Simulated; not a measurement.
# KErTe2, r2SCAN: a self-consistent calculation at fixed positions

Program: an electronic-structure code (development build), plane waves with its own PAW datasets. The cell is disordered. It was generated, and needn't be a real material.

## Input

Lengths are in Å, energies in eV and positions fractional. Keys for the starting density, mixing and convergence are left out.

```yaml
crystal:
  lattice:
    - [5.037928, 0.561931, -0.944711]
    - [0.349631, 5.210263, 0.201782]
    - [0.032369, -1.236508, 5.243702]
  atoms:
    - { symbol: K, position: [0.521166, 0.180517, 0.527216] }
    - { symbol: Er, position: [0.941022, 0.602247, 0.391165] }
    - { symbol: Te, position: [0.054627, 0.095818, 0.969985] }
    - { symbol: Te, position: [0.539507, 0.750413, 0.898555] }
kpoints:
  mp_grid: { grid: [4, 4, 4], shift: [0.5, 0.0, 0.5] }
magnetization:
  spin_polarized: false
scf:
  occupations: { method: cold, width: 0.0329 }
hamiltonian:
  pseudopotentials: { kind: paw }
  xc: r2scan
basis:
  ecutwfc: 500
```

## Result

- Free energy: -27630.6550 eV per cell, -6907.6638 eV per atom (its zero depends on the PAW datasets)
- Energy extrapolated to zero smearing: -27630.6526 eV per cell
- Valence electrons: 63
- k-points at the start of the run: 32
- Spin: not polarised

Electrons near each atom are the smooth valence density's integral over a sphere (radii in Å: K 1.40, Er 1.40, Te 1.40). The spheres may overlap, only waves up to 11 Å⁻¹ are summed, and the values aren't ionic charges.

| Atom | Electrons |
|---|---|
| K 1 | 7.90 |
| Er 2 | 19.91 |
| Te 3 | 14.13 |
| Te 4 | 14.16 |

Long-wave Fourier components of the smooth valence density, as its integral over the cell times exp(-iG·r), in electrons:

| h k l | d, Å | Re | Im |
|---|---|---|---|
| 0 0 1 | 5.211 | 2.38 | -0.14 |
| 0 1 0 | 5.083 | -1.07 | 10.3 |
| 1 0 0 | 5.009 | 9.83 | 6.41 |
| 0 1 -1 | 3.978 | 15.5 | -10.3 |
| 1 0 -1 | 3.966 | -7.16 | 8.59 |
| 1 1 0 | 3.835 | -14.1 | -9.91 |
| 1 1 -1 | 3.549 | 8.15 | -34.7 |
| 0 1 1 | 3.374 | 17.3 | 10.0 |
| 1 -1 0 | 3.350 | 1.39 | -5.10 |
| 1 0 1 | 3.337 | -1.79 | -20.6 |
| 1 -1 -1 | 2.827 | 31.0 | 15.3 |
| 1 -1 1 | 2.809 | 6.01 | 29.4 |
| 1 1 1 | 2.771 | 22.8 | -12.9 |
| 0 0 2 | 2.605 | 16.6 | 22.2 |

This state isn't known to be the ground state.
